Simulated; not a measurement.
# Te4Li8, PBE: a self-consistent calculation at fixed positions

Program: an electronic-structure code (development build), plane waves with its own PAW datasets. The cell is disordered. It was generated, and needn't be a real material.

## Input

Lengths are in Å, energies in eV and positions fractional. Keys for the starting density, mixing and convergence are left out.

```yaml
crystal:
  lattice:
    - [6.192643, -0.684841, 0.269074]
    - [-0.145072, 7.065884, 0.872838]
    - [-0.984048, -1.197731, 6.178481]
  atoms:
    - { symbol: Te, position: [0.396315, 0.066147, 0.510457] }
    - { symbol: Te, position: [0.017148, 0.402954, 0.125023] }
    - { symbol: Te, position: [0.239921, 0.873999, 0.881685] }
    - { symbol: Te, position: [0.586393, 0.219499, 0.934695] }
    - { symbol: Li, position: [0.546155, 0.795282, 0.227747] }
    - { symbol: Li, position: [0.664189, 0.807247, 0.811996] }
    - { symbol: Li, position: [0.792671, 0.471552, 0.647357] }
    - { symbol: Li, position: [0.46248, 0.41362, 0.307169] }
    - { symbol: Li, position: [0.211963, 0.367282, 0.729842] }
    - { symbol: Li, position: [0.941973, 0.026568, 0.584579] }
    - { symbol: Li, position: [0.196658, 0.67507, 0.468102] }
    - { symbol: Li, position: [0.944561, 0.998304, 0.15102] }
kpoints:
  mp_grid: { grid: [3, 3, 3], shift: [0.0, 0.5, 0.5] }
magnetization:
  spin_polarized: false
scf:
  occupations: { method: fermi_dirac }
  lower_state_search: "off"
hamiltonian:
  pseudopotentials: { kind: paw }
  xc: pbe
basis:
  ecutwfc: 420
```

## Result

- Free energy: -29560.3097 eV per cell, -2463.3591 eV per atom (its zero depends on the PAW datasets)
- Energy extrapolated to zero smearing: -29560.2318 eV per cell
- Valence electrons: 88
- k-points at the start of the run: 14
- Spin: not polarised

Electrons near each atom are the smooth valence density's integral over a sphere (radii in Å: Te 1.40, Li 1.40). The spheres may overlap, only waves up to 11 Å⁻¹ are summed, and the values aren't ionic charges.

| Atom | Electrons |
|---|---|
| Te 1 | 14.15 |
| Te 2 | 14.09 |
| Te 3 | 14.13 |
| Te 4 | 14.11 |
| Li 5 | 2.52 |
| Li 6 | 2.50 |
| Li 7 | 2.44 |
| Li 8 | 2.57 |
| Li 9 | 2.52 |
| Li 10 | 2.49 |
| Li 11 | 2.58 |
| Li 12 | 2.55 |

Long-wave Fourier components of the smooth valence density, as the integral over the cell of the density times exp(-iG·r), in electrons:

| h k l | d, Å | Re | Im |
|---|---|---|---|
| 0 1 0 | 7.045 | 13.2 | -14.7 |
| 0 0 1 | 6.325 | 14.4 | 6.62 |
| 1 0 0 | 6.157 | -7.53 | -15.0 |
| 1 -1 0 | 4.969 | -27.3 | -16.5 |
| 0 1 -1 | 4.897 | -2.82 | -17.9 |
| 1 0 -1 | 4.650 | 3.99 | 15.1 |
| 0 1 1 | 4.537 | -11.1 | 8.43 |
| 1 1 0 | 4.362 | -7.29 | -4.28 |
| 1 0 1 | 4.207 | 11.4 | -4.56 |
| 1 -1 -1 | 3.959 | -26.7 | 5.51 |
| 1 -1 1 | 3.858 | 3.43 | -0.41 |
| 1 1 -1 | 3.808 | 12.2 | -6.91 |
| 0 2 0 | 3.523 | 2.81 | 13.3 |
| 1 1 1 | 3.408 | 8.41 | 9.87 |

This state isn't known to be the ground state.
